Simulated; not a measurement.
# F4Cu4O4H4, r2SCAN: a self-consistent calculation at fixed positions

Program: an electronic-structure code (development build), plane waves with its own PAW datasets. The cell is strained, with displaced atoms. It was generated, and needn't be a real material.

## Input

Lengths are in Å, energies in eV and positions fractional. Keys for the starting density, mixing and convergence are left out.

```yaml
crystal:
  lattice:
    - [5.464406, -0.027539, -0.01689]
    - [-0.033123, 6.335795, 0.069599]
    - [-2.050165, 0.061279, 4.626688]
  atoms:
    - { symbol: F, position: [0.37338, 0.384096, 0.742833] }
    - { symbol: F, position: [0.131194, 0.886677, 0.262431] }
    - { symbol: F, position: [0.630013, 0.614183, 0.261835] }
    - { symbol: F, position: [0.873552, 0.117712, 0.73766] }
    - { symbol: Cu, position: [0.256997, 0.121434, 0.992321] }
    - { symbol: Cu, position: [0.238617, 0.625202, 0.003063] }
    - { symbol: Cu, position: [0.741777, 0.879559, 0.007921] }
    - { symbol: Cu, position: [0.756834, 0.376764, 0.990178] }
    - { symbol: O, position: [0.163807, 0.360809, 0.180488] }
    - { symbol: O, position: [0.344772, 0.863116, 0.825574] }
    - { symbol: O, position: [0.83894, 0.635295, 0.818382] }
    - { symbol: O, position: [0.661385, 0.134611, 0.180541] }
    - { symbol: H, position: [0.212634, 0.366029, 0.385296] }
    - { symbol: H, position: [0.291819, 0.867733, 0.615116] }
    - { symbol: H, position: [0.790134, 0.630448, 0.619332] }
    - { symbol: H, position: [0.707566, 0.131316, 0.38124] }
kpoints:
  mp_grid: { grid: [4, 3, 4], shift: [0.5, 0.5, 0.0] }
magnetization:
  spin_polarized: false
scf:
  occupations: { method: fermi_dirac, width: 0.1122 }
  lower_state_search: "off"
hamiltonian:
  pseudopotentials: { kind: paw }
  xc: r2scan
basis:
  ecutwfc: 500
```

## Result

- Free energy: -32099.1207 eV per cell, -2006.1950 eV per atom (its zero depends on the PAW datasets)
- Energy extrapolated to zero smearing: -32098.9413 eV per cell
- Valence electrons: 132
- k-points at the start of the run: 24
- Spin: not polarised

Electrons near each atom are the smooth valence density's integral over a sphere (radii in Å: F 0.96, Cu 1.40, O 0.95, H 0.66). The spheres may overlap, only waves up to 11 Å⁻¹ are summed, and the values aren't ionic charges.

| Atom | Electrons |
|---|---|
| F 1 | 6.72 |
| F 2 | 6.72 |
| F 3 | 6.72 |
| F 4 | 6.72 |
| Cu 5 | 18.78 |
| Cu 6 | 18.81 |
| Cu 7 | 18.75 |
| Cu 8 | 18.82 |
| O 9 | 5.88 |
| O 10 | 5.88 |
| O 11 | 5.91 |
| O 12 | 5.91 |
| H 13 | 1.07 |
| H 14 | 1.01 |
| H 15 | 1.16 |
| H 16 | 1.13 |

Long-wave Fourier components of the smooth valence density, as its integral over the cell times exp(-iG·r), in electrons:

| h k l | d, Å | Re | Im |
|---|---|---|---|
| 0 1 0 | 6.334 | 0.56 | -0.17 |
| 1 0 0 | 4.989 | 0.02 | 0.06 |
| 0 0 1 | 4.620 | 71.7 | 0.60 |
| 1 0 -1 | 4.401 | -0.09 | -0.33 |
| 1 -1 0 | 3.920 | 2.48 | -0.34 |
| 1 1 0 | 3.918 | 3.10 | -0.27 |
| 0 1 1 | 3.772 | 3.48 | -0.72 |
| 0 1 -1 | 3.694 | -2.58 | 0.87 |
| 1 -1 -1 | 3.651 | -6.24 | 0.38 |
| 1 1 -1 | 3.578 | -5.53 | -0.21 |
| 0 2 0 | 3.167 | 1.70 | -0.11 |
| 1 0 1 | 2.858 | 0.01 | -0.17 |
| 2 0 -1 | 2.704 | -21.5 | -1.03 |
| 1 -2 0 | 2.674 | 24.3 | 1.59 |

This state isn't known to be the ground state.
